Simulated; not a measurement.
# Cd4Te4, PBE: a self-consistent calculation at fixed positions

Program: an electronic-structure code (development build), plane waves with its own PAW datasets. The cell is a slab in vacuum. It was generated, and needn't be a real material.

## Input

Lengths are in Å, energies in eV and positions fractional. Keys for the starting density, mixing and convergence are left out.

```yaml
crystal:
  lattice:
    - [4.609054, 0.0, 0.0]
    - [2.308395, -3.989177, 0.0]
    - [0.0, 0.0, 23.181666]
  atoms:
    - { symbol: Cd, position: [0.956247, 0.155023, 0.050991] }
    - { symbol: Cd, position: [0.557644, 0.345071, 0.215675] }
    - { symbol: Cd, position: [0.805876, 0.709057, 0.369197] }
    - { symbol: Cd, position: [0.029538, 0.153141, 0.516867] }
    - { symbol: Te, position: [0.685511, 0.768334, 0.10673] }
    - { symbol: Te, position: [0.116667, 0.04257, 0.271444] }
    - { symbol: Te, position: [0.472939, 0.455249, 0.464504] }
    - { symbol: Te, position: [0.723706, 0.758024, 0.615901] }
kpoints:
  mp_grid: { grid: [5, 5, 1], shift: [0.0, 0.0, 0.0] }
magnetization:
  spin_polarized: false
scf:
  occupations: { method: fermi_dirac }
  lower_state_search: "off"
hamiltonian:
  pseudopotentials: { kind: paw }
  xc: pbe
basis:
  ecutwfc: 420
```

## Result

- Free energy: -60936.6404 eV per cell, -7617.0800 eV per atom (its zero depends on the PAW datasets)
- Energy extrapolated to zero smearing: -60936.5575 eV per cell
- Valence electrons: 144
- k-points at the start of the run: 13
- Spin: not polarised

Electrons near each atom are the smooth valence density's integral over a sphere (radii in Å: Cd 1.40, Te 1.40). The spheres may overlap, only waves up to 11 Å⁻¹ are summed, and the values aren't ionic charges.

| Atom | Electrons |
|---|---|
| Cd 1 | 18.60 |
| Cd 2 | 18.64 |
| Cd 3 | 18.48 |
| Cd 4 | 18.64 |
| Te 5 | 14.05 |
| Te 6 | 14.09 |
| Te 7 | 14.11 |
| Te 8 | 13.85 |

Long-wave Fourier components of the smooth valence density, as its integral over the cell times exp(-iG·r), in electrons:

| h k l | d, Å | Re | Im |
|---|---|---|---|
| 0 0 1 | 23.182 | -27.2 | -56.5 |
| 0 0 2 | 11.591 | 19.6 | -24.0 |
| 0 0 3 | 7.727 | -7.25 | -3.23 |
| 0 0 4 | 5.795 | 9.90 | -18.9 |
| 0 0 5 | 4.636 | -5.45 | -26.8 |
| 1 1 0 | 3.993 | 9.74 | -23.2 |
| 1 0 0 | 3.989 | 11.9 | 33.9 |
| 0 1 0 | 3.989 | 6.88 | -6.82 |
| 1 1 1 | 3.935 | 5.67 | -13.0 |
| 1 1 -1 | 3.935 | 8.66 | 13.6 |
| 1 0 1 | 3.932 | 8.73 | 3.58 |
| 1 0 -1 | 3.932 | -8.75 | -1.93 |
| 0 1 1 | 3.931 | 1.68 | -7.89 |
| 0 1 -1 | 3.931 | 18.6 | -9.22 |

This state isn't known to be the ground state.
